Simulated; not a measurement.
# Hf4C4, PBE: a self-consistent calculation at fixed positions

Program: an electronic-structure code (development build), plane waves with its own PAW datasets. The cell is a known structure type with other elements put in, at an estimated volume. It was generated, and needn't be a real material.

## Input

Lengths are in Å, energies in eV and positions fractional. Keys for the starting density, mixing and convergence are left out.

```yaml
crystal:
  lattice:
    - [1.705122, 2.953357, 0.0]
    - [-1.705122, 2.953357, 0.0]
    - [0.0, 0.0, 11.535122]
  atoms:
    - { symbol: Hf, position: [0.33333, 0.33334, 0.117] }
    - { symbol: Hf, position: [0.66666, 0.66667, 0.617] }
    - { symbol: Hf, position: [0.33333, 0.33334, 0.383] }
    - { symbol: Hf, position: [0.66667, 0.66667, 0.883] }
    - { symbol: C, position: [0.0, 0.0, 0.0] }
    - { symbol: C, position: [0.0, 0.0, 0.5] }
    - { symbol: C, position: [0.66667, 0.66666, 0.25] }
    - { symbol: C, position: [0.33334, 0.33333, 0.75] }
kpoints:
  mp_grid: { grid: [6, 6, 2], shift: [0.0, 0.0, 0.0] }
magnetization:
  spin_polarized: false
scf:
  occupations: { method: fermi_dirac, width: 0.0213 }
  lower_state_search: "off"
hamiltonian:
  pseudopotentials: { kind: paw }
  xc: pbe
basis:
  ecutwfc: 420
```

## Result

- Free energy: -63893.4326 eV per cell, -7986.6791 eV per atom (its zero depends on the PAW datasets)
- Energy extrapolated to zero smearing: -63893.4294 eV per cell
- Valence electrons: 120
- k-points at the start of the run: 14
- Spin: not polarised

Electrons near each atom are the smooth valence density's integral over a sphere (radii in Å: Hf 1.40, C 1.06). The spheres may overlap, only waves up to 11 Å⁻¹ are summed, and the values aren't ionic charges.

| Atom | Electrons |
|---|---|
| Hf 1 | 23.98 |
| Hf 2 | 23.98 |
| Hf 3 | 23.98 |
| Hf 4 | 23.98 |
| C 5 | 3.79 |
| C 6 | 3.79 |
| C 7 | 3.61 |
| C 8 | 3.61 |

Long-wave Fourier components of the smooth valence density, as its integral over the cell times exp(-iG·r), in electrons:

| h k l | d, Å | Re | Im |
|---|---|---|---|
| 0 0 2 | 5.768 | 9.12 | 0.00 |
| 1 0 0 | 2.953 | -32.0 | 0.00 |
| 0 1 0 | 2.953 | -32.0 | 0.00 |
| 1 1 0 | 2.953 | -32.0 | 0.00 |
| 0 0 4 | 2.884 | -56.8 | 0.00 |
| 1 0 1 | 2.861 | -35.1 | 0.00 |
| 1 0 -1 | 2.861 | 35.1 | 0.00 |
| 0 1 1 | 2.861 | -35.1 | 0.00 |
| 0 1 -1 | 2.861 | 35.1 | 0.00 |
| 1 1 1 | 2.861 | 35.1 | 0.00 |
| 1 1 -1 | 2.861 | -35.1 | 0.00 |
| 1 0 2 | 2.629 | 2.97 | 0.00 |
| 1 0 -2 | 2.629 | 2.97 | 0.00 |
| 0 1 2 | 2.629 | 2.97 | 0.00 |

This state isn't known to be the ground state.
